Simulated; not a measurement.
# Gd2Zn2, PBE: a self-consistent calculation at fixed positions

Program: an electronic-structure code (development build), plane waves with its own PAW datasets. The cell is strained, with displaced atoms. It was generated, and needn't be a real material.

## Input

Lengths are in Å, energies in eV and positions fractional. Keys for the starting density, mixing and convergence are left out.

```yaml
crystal:
  lattice:
    - [3.67177, 0.066085, -3.796536]
    - [0.02907, 3.63138, -0.037015]
    - [3.799834, -0.007946, 3.9246]
  atoms:
    - { symbol: Gd, position: [0.97686, 0.022718, 0.947532] }
    - { symbol: Gd, position: [0.571694, 0.032099, 0.525295] }
    - { symbol: Zn, position: [0.008933, 0.490041, 0.481613] }
    - { symbol: Zn, position: [0.516549, 0.516273, 0.000852] }
kpoints:
  mp_grid: { grid: [4, 5, 4], shift: [0.5, 0.0, 0.5] }
magnetization:
  spin_polarized: false
scf:
  occupations: { method: fermi_dirac }
  lower_state_search: "off"
hamiltonian:
  pseudopotentials: { kind: paw }
  xc: pbe
basis:
  ecutwfc: 420
```

## Result

- Free energy: -25289.5477 eV per cell, -6322.3869 eV per atom (its zero depends on the PAW datasets)
- Energy extrapolated to zero smearing: -25288.7224 eV per cell
- Valence electrons: 60
- k-points at the start of the run: 40
- Spin: not polarised

Electrons near each atom are the smooth valence density's integral over a sphere (radii in Å: Gd 1.40, Zn 1.40). The spheres may overlap, only waves up to 11 Å⁻¹ are summed, and the values aren't ionic charges.

| Atom | Electrons |
|---|---|
| Gd 1 | 15.85 |
| Gd 2 | 15.86 |
| Zn 3 | 11.16 |
| Zn 4 | 11.12 |

Long-wave Fourier components of the smooth valence density, as its integral over the cell times exp(-iG·r), in electrons:

| h k l | d, Å | Re | Im |
|---|---|---|---|
| 0 0 1 | 5.460 | -0.55 | 5.92 |
| 1 0 0 | 5.277 | 1.36 | 9.08 |
| 1 0 -1 | 3.858 | 5.53 | -3.37 |
| 1 0 1 | 3.734 | 2.25 | -0.95 |
| 0 1 0 | 3.631 | 5.31 | -3.80 |
| 1 1 0 | 3.027 | 2.01 | 4.64 |
| 0 1 -1 | 3.026 | -1.13 | -3.98 |
| 0 1 1 | 3.020 | 0.41 | 8.09 |
| 1 -1 0 | 2.956 | -0.05 | 6.46 |
| 0 0 2 | 2.730 | 32.5 | 4.63 |
| 1 1 -1 | 2.671 | 32.8 | -9.94 |
| 2 0 0 | 2.639 | 30.1 | -7.11 |
| 1 1 1 | 2.624 | 30.5 | -4.38 |
| 1 -1 -1 | 2.618 | 33.8 | -2.99 |

This state isn't known to be the ground state.
